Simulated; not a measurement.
# Mn2Si2, PBE: a self-consistent calculation at fixed positions

Program: an electronic-structure code (development build), plane waves with its own PAW datasets. The cell is a crystal's, with a point defect. It was generated, and needn't be a real material.

## Input

Lengths are in Å, energies in eV and positions fractional. Keys for the starting density, mixing and convergence are left out.

```yaml
crystal:
  lattice:
    - [-0.053562, 3.924531, -0.037146]
    - [4.11994, -0.053562, 0.073348]
    - [1.935417, 1.985, -5.35267]
  atoms:
    - { symbol: Mn, position: [0.753586, 0.248546, 0.483441] }
    - { symbol: Mn, position: [0.306648, 0.799337, 0.47872] }
    - { symbol: Si, position: [0.395038, 0.374186, 0.227795] }
    - { symbol: Si, position: [0.629181, 0.648854, 0.76155] }
kpoints:
  mp_grid: { grid: [5, 5, 4], shift: [0.0, 0.5, 0.0] }
magnetization:
  spin_polarized: false
scf:
  occupations: { method: fermi_dirac }
  lower_state_search: "off"
hamiltonian:
  pseudopotentials: { kind: paw }
  xc: pbe
basis:
  ecutwfc: 420
```

## Result

- Free energy: -9066.4229 eV per cell, -2266.6057 eV per atom (its zero depends on the PAW datasets)
- Energy extrapolated to zero smearing: -9066.2984 eV per cell
- Valence electrons: 38
- k-points at the start of the run: 51
- Spin: not polarised

Electrons near each atom are the smooth valence density's integral over a sphere (radii in Å: Mn 1.40, Si 1.40). The spheres may overlap, only waves up to 11 Å⁻¹ are summed, and the values aren't ionic charges.

| Atom | Electrons |
|---|---|
| Mn 1 | 14.48 |
| Mn 2 | 14.48 |
| Si 3 | 3.42 |
| Si 4 | 3.26 |

Long-wave Fourier components of the smooth valence density, as its integral over the cell times exp(-iG·r), in electrons:

| h k l | d, Å | Re | Im |
|---|---|---|---|
| 0 0 1 | 5.367 | -25.6 | -3.12 |
| 0 1 0 | 3.890 | 1.44 | -0.42 |
| 0 1 1 | 3.799 | -6.30 | 0.23 |
| 1 0 1 | 3.706 | 1.11 | -0.14 |
| 1 0 0 | 3.663 | -6.15 | 0.89 |
| 1 -1 0 | 2.878 | -18.3 | 0.77 |
| 1 1 1 | 2.804 | -16.7 | 3.95 |
| 0 1 -1 | 2.750 | -2.12 | 0.78 |
| 0 0 2 | 2.684 | 17.3 | 4.44 |
| 1 0 2 | 2.668 | -1.77 | -0.11 |
| 0 1 2 | 2.654 | 3.35 | 0.25 |
| 1 0 -1 | 2.620 | 4.13 | -1.13 |
| 1 -1 1 | 2.578 | 18.5 | 1.48 |
| 1 -1 -1 | 2.497 | 18.2 | -2.86 |

This state isn't known to be the ground state.
